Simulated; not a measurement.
# Na2Sn4As4, r2SCAN: a self-consistent calculation at fixed positions

Program: an electronic-structure code (development build), plane waves with its own PAW datasets. The cell is a slab in vacuum. It was generated, and needn't be a real material.

## Input

Lengths are in Å, energies in eV and positions fractional. Keys for the starting density, mixing and convergence are left out.

```yaml
crystal:
  lattice:
    - [9.63098, 0.0, 0.0]
    - [-0.921216, 3.877367, 0.0]
    - [0.0, 0.0, 23.53696022]
  atoms:
    - { symbol: Na, position: [0.021189, 0.869743, 0.3942357] }
    - { symbol: Na, position: [0.099739, 0.426621, 0.54311096] }
    - { symbol: Sn, position: [0.410709, 0.576368, 0.4237338] }
    - { symbol: Sn, position: [0.493526, 0.115115, 0.57729167] }
    - { symbol: Sn, position: [0.638333, 0.174841, 0.36113415] }
    - { symbol: Sn, position: [0.716567, 0.74074, 0.51551921] }
    - { symbol: As, position: [0.841247, 0.278401, 0.45647666] }
    - { symbol: As, position: [0.912325, 0.839951, 0.6102096] }
    - { symbol: As, position: [0.293903, 0.002688, 0.48529823] }
    - { symbol: As, position: [0.372898, 0.579977, 0.63886586] }
kpoints:
  mp_grid: { grid: [2, 5, 1], shift: [0.0, 0.5, 0.0] }
magnetization:
  spin_polarized: false
scf:
  occupations: { method: fermi_dirac }
  lower_state_search: "off"
hamiltonian:
  pseudopotentials: { kind: paw }
  xc: r2scan
efield:
  axis: 3
  dipole_correction: true
  amplitude: 0.224
basis:
  ecutwfc: 500
```

## Result

- Free energy: -46587.6637 eV per cell, -4658.7664 eV per atom (its zero depends on the PAW datasets)
- Energy extrapolated to zero smearing: -46587.5543 eV per cell
- Valence electrons: 134
- k-points at the start of the run: 6
- Spin: not polarised

Electrons near each atom are the smooth valence density's integral over a sphere (radii in Å: Na 1.40, Sn 1.40, As 1.40). The spheres may overlap, only waves up to 11 Å⁻¹ are summed, and the values aren't ionic charges.

| Atom | Electrons |
|---|---|
| Na 1 | 8.16 |
| Na 2 | 8.23 |
| Sn 3 | 12.14 |
| Sn 4 | 12.15 |
| Sn 5 | 12.00 |
| Sn 6 | 12.15 |
| As 7 | 14.03 |
| As 8 | 13.61 |
| As 9 | 13.99 |
| As 10 | 13.78 |

Long-wave Fourier components of the smooth valence density, as the integral over the cell of the density times exp(-iG·r), in electrons:

| h k l | d, Å | Re | Im |
|---|---|---|---|
| 0 0 1 | 23.537 | -113 | 3.23 |
| 0 0 2 | 11.768 | 62.5 | -3.92 |
| 1 0 0 | 9.370 | -13.9 | 4.73 |
| 1 0 1 | 8.706 | 18.5 | -3.39 |
| 1 0 -1 | 8.706 | 0.29 | -4.17 |
| 0 0 3 | 7.846 | -10.9 | 0.88 |
| 1 0 2 | 7.330 | -9.61 | 1.34 |
| 1 0 -2 | 7.330 | 9.95 | 1.90 |
| 1 0 3 | 6.015 | -5.71 | 0.02 |
| 1 0 -3 | 6.015 | -8.22 | 0.64 |
| 0 0 4 | 5.884 | -18.1 | 4.70 |
| 1 0 4 | 4.983 | 15.3 | -0.16 |
| 1 0 -4 | 4.983 | -2.88 | -2.07 |
| 0 0 5 | 4.707 | 18.7 | -9.79 |

This state isn't known to be the ground state.
